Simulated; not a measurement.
# Te6Sn6, a composed functional: a self-consistent calculation at fixed positions

Program: an electronic-structure code (development build), plane waves with its own PAW datasets. The cell is a known structure type with other elements put in, at an estimated volume. It was generated, and needn't be a real material.

## Input

Lengths are in Å, energies in eV and positions fractional. Keys for the starting density, mixing and convergence are left out.

```yaml
crystal:
  lattice:
    - [0.0, 4.284856, 0.0]
    - [9.145649, -2.142428, 0.0]
    - [-2.74091, 0.0, -10.643594]
  atoms:
    - { symbol: Te, position: [0.45971, 0.91942, 0.17264] }
    - { symbol: Te, position: [0.54029, 0.08058, 0.82736] }
    - { symbol: Te, position: [0.15659, 0.31318, 0.55126] }
    - { symbol: Te, position: [0.84341, 0.68682, 0.44874] }
    - { symbol: Sn, position: [0.75885, 0.5177, 0.1994] }
    - { symbol: Sn, position: [0.24115, 0.4823, 0.8006] }
    - { symbol: Sn, position: [0.43676, 0.87352, 0.4173] }
    - { symbol: Sn, position: [0.56324, 0.12648, 0.5827] }
    - { symbol: Te, position: [0.15828, 0.31656, 0.17774] }
    - { symbol: Te, position: [0.84172, 0.68344, 0.82226] }
    - { symbol: Sn, position: [0.86261, 0.72522, 0.0809] }
    - { symbol: Sn, position: [0.13739, 0.27478, 0.9191] }
kpoints:
  mp_grid: { grid: [4, 2, 2], shift: [0.5, 0.0, 0.0] }
magnetization:
  spin_polarized: false
scf:
  occupations: { method: fermi_dirac }
  lower_state_search: "off"
hamiltonian:
  pseudopotentials: { kind: paw }
  xc: { exchange: { b88: 0.26, slater: 0.74 }, correlation: vwn5 }
basis:
  ecutwfc: 420
```

## Result

- Free energy: -76953.6227 eV per cell, -6412.8019 eV per atom (its zero depends on the PAW datasets)
- Energy extrapolated to zero smearing: -76953.4804 eV per cell
- Valence electrons: 180
- k-points at the start of the run: 8
- Spin: not polarised

Electrons near each atom are the smooth valence density's integral over a sphere (radii in Å: Te 1.40, Sn 1.40). The spheres may overlap, only waves up to 11 Å⁻¹ are summed, and the values aren't ionic charges.

| Atom | Electrons |
|---|---|
| Te 1 | 14.16 |
| Te 2 | 14.16 |
| Te 3 | 14.16 |
| Te 4 | 14.16 |
| Sn 5 | 12.44 |
| Sn 6 | 12.44 |
| Sn 7 | 12.42 |
| Sn 8 | 12.42 |
| Te 9 | 14.17 |
| Te 10 | 14.17 |
| Sn 11 | 12.44 |
| Sn 12 | 12.44 |

Long-wave Fourier components of the smooth valence density, as its integral over the cell times exp(-iG·r), in electrons:

| h k l | d, Å | Re | Im |
|---|---|---|---|
| 0 0 1 | 10.644 | 7.12 | 0.00 |
| 0 1 0 | 8.857 | -9.15 | 0.00 |
| 0 1 -1 | 7.836 | -30.1 | 0.00 |
| 0 1 1 | 6.101 | 11.0 | 0.00 |
| 0 0 2 | 5.322 | -4.81 | 0.00 |
| 0 1 -2 | 5.166 | 26.0 | 0.00 |
| 0 2 -1 | 4.507 | -27.8 | 0.00 |
| 0 2 0 | 4.428 | -20.4 | 0.00 |
| 1 0 0 | 4.165 | -1.33 | 0.00 |
| 1 -1 0 | 4.165 | -1.33 | 0.00 |
| 0 1 2 | 4.130 | -5.86 | 0.00 |
| 1 0 -1 | 3.958 | 4.55 | 0.00 |
| 1 -1 1 | 3.958 | 4.53 | 0.00 |
| 0 2 -2 | 3.918 | -50.0 | 0.00 |

This state isn't known to be the ground state.
